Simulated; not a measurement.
# Zr2Cl2, PBE: a self-consistent calculation at fixed positions

Program: an electronic-structure code (development build), plane waves with its own PAW datasets. The cell is a known structure type with other elements put in, at an estimated volume. It was generated, and needn't be a real material.

## Input

Lengths are in Å, energies in eV and positions fractional. Keys for the starting density, mixing and convergence are left out.

```yaml
crystal:
  lattice:
    - [3.359329, 0.0, 0.0]
    - [-1.679664, 2.90927, 0.0]
    - [-1.679664, 0.969757, 8.972978]
  atoms:
    - { symbol: Zr, position: [0.2092, 0.7908, 0.6276] }
    - { symbol: Zr, position: [0.7908, 0.2092, 0.3724] }
    - { symbol: Cl, position: [0.3917, 0.6083, 0.1751] }
    - { symbol: Cl, position: [0.6083, 0.3917, 0.8249] }
kpoints:
  mp_grid: { grid: [6, 6, 2], shift: [0.5, 0.5, 0.5] }
magnetization:
  spin_polarized: false
scf:
  occupations: { method: fermi_dirac }
  lower_state_search: "off"
hamiltonian:
  pseudopotentials: { kind: paw }
  xc: pbe
basis:
  ecutwfc: 420
```

## Result

- Free energy: -10531.7500 eV per cell, -2632.9375 eV per atom (its zero depends on the PAW datasets)
- Energy extrapolated to zero smearing: -10531.7362 eV per cell
- Valence electrons: 38
- k-points at the start of the run: 21
- Spin: not polarised

Electrons near each atom are the smooth valence density's integral over a sphere (radii in Å: Zr 1.40, Cl 1.28). The spheres may overlap, only waves up to 11 Å⁻¹ are summed, and the values aren't ionic charges.

| Atom | Electrons |
|---|---|
| Zr 1 | 10.07 |
| Zr 2 | 10.07 |
| Cl 3 | 6.29 |
| Cl 4 | 6.29 |

Long-wave Fourier components of the smooth valence density, as its integral over the cell times exp(-iG·r), in electrons:

| h k l | d, Å | Re | Im |
|---|---|---|---|
| 0 0 1 | 8.973 | -9.37 | 0.00 |
| 0 0 2 | 4.487 | -6.29 | 0.00 |
| 0 0 3 | 2.991 | 1.75 | 0.00 |
| 0 1 0 | 2.892 | -2.23 | 0.00 |
| 1 0 0 | 2.892 | -2.23 | 0.00 |
| 1 -1 -1 | 2.892 | -2.23 | 0.00 |
| 0 1 1 | 2.844 | -8.24 | 0.00 |
| 1 0 -1 | 2.844 | -8.24 | 0.00 |
| 1 -1 0 | 2.844 | -8.24 | 0.00 |
| 0 1 -1 | 2.670 | -0.12 | 0.00 |
| 1 0 1 | 2.670 | -0.12 | 0.00 |
| 1 -1 -2 | 2.670 | -0.12 | 0.00 |
| 0 1 2 | 2.559 | 14.3 | 0.00 |
| 1 0 -2 | 2.559 | 14.3 | 0.00 |

This state isn't known to be the ground state.
